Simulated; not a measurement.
# VO6ReBa2, BLYP: a self-consistent calculation at fixed positions

Program: an electronic-structure code (development build), plane waves with its own PAW datasets. The cell is a known structure type with other elements put in, at an estimated volume. It was generated, and needn't be a real material.

## Input

Lengths are in Å, energies in eV and positions fractional. Keys for the starting density, mixing and convergence are left out.

```yaml
crystal:
  lattice:
    - [0.0, 4.02537, 4.02537]
    - [4.02537, 0.0, 4.02537]
    - [4.02537, 4.02537, 0.0]
  atoms:
    - { symbol: V, position: [0.5, 0.5, 0.5] }
    - { symbol: O, position: [0.75, 0.25, 0.25] }
    - { symbol: O, position: [0.25, 0.75, 0.25] }
    - { symbol: O, position: [0.25, 0.75, 0.75] }
    - { symbol: O, position: [0.75, 0.25, 0.75] }
    - { symbol: O, position: [0.25, 0.25, 0.75] }
    - { symbol: O, position: [0.75, 0.75, 0.25] }
    - { symbol: Re, position: [0.0, 0.0, 0.0] }
    - { symbol: Ba, position: [0.25, 0.25, 0.25] }
    - { symbol: Ba, position: [0.75, 0.75, 0.75] }
kpoints:
  mp_grid: { grid: [4, 4, 4], shift: [0.0, 0.0, 0.0] }
magnetization:
  spin_polarized: false
scf:
  occupations: { method: gaussian, width: 0.076 }
  lower_state_search: "off"
hamiltonian:
  pseudopotentials: { kind: paw }
  xc: blyp
basis:
  ecutwfc: 420
```

## Result

- Free energy: -29173.9444 eV per cell, -2917.3944 eV per atom (its zero depends on the PAW datasets)
- Energy extrapolated to zero smearing: -29173.9390 eV per cell
- Valence electrons: 84
- k-points at the start of the run: 8
- Spin: not polarised

Electrons near each atom are the smooth valence density's integral over a sphere (radii in Å: V 1.40, O 0.95, Re 1.40, Ba 1.40). The spheres may overlap, only waves up to 11 Å⁻¹ are summed, and the values aren't ionic charges.

| Atom | Electrons |
|---|---|
| V 1 | 12.75 |
| O 2 | 5.72 |
| O 3 | 5.72 |
| O 4 | 5.72 |
| O 5 | 5.72 |
| O 6 | 5.72 |
| O 7 | 5.72 |
| Re 8 | 14.09 |
| Ba 9 | 7.45 |
| Ba 10 | 7.45 |

Long-wave Fourier components of the smooth valence density, as its integral over the cell times exp(-iG·r), in electrons:

| h k l | d, Å | Re | Im |
|---|---|---|---|
| 0 0 1 | 4.648 | 0.80 | 0.00 |
| 0 1 0 | 4.648 | 0.80 | 0.00 |
| 1 0 0 | 4.648 | 0.80 | 0.00 |
| 1 1 1 | 4.648 | 0.80 | 0.00 |
| 0 1 1 | 4.025 | 19.8 | 0.00 |
| 1 0 1 | 4.025 | 19.8 | 0.00 |
| 1 1 0 | 4.025 | 19.8 | 0.00 |
| 0 1 -1 | 2.846 | 13.1 | 0.00 |
| 1 0 -1 | 2.846 | 13.1 | 0.00 |
| 1 1 2 | 2.846 | 13.1 | 0.00 |
| 1 2 1 | 2.846 | 13.1 | 0.00 |
| 1 -1 0 | 2.846 | 13.1 | 0.00 |
| 2 1 1 | 2.846 | 13.1 | 0.00 |
| 0 1 2 | 2.427 | -0.67 | 0.00 |

This state isn't known to be the ground state.
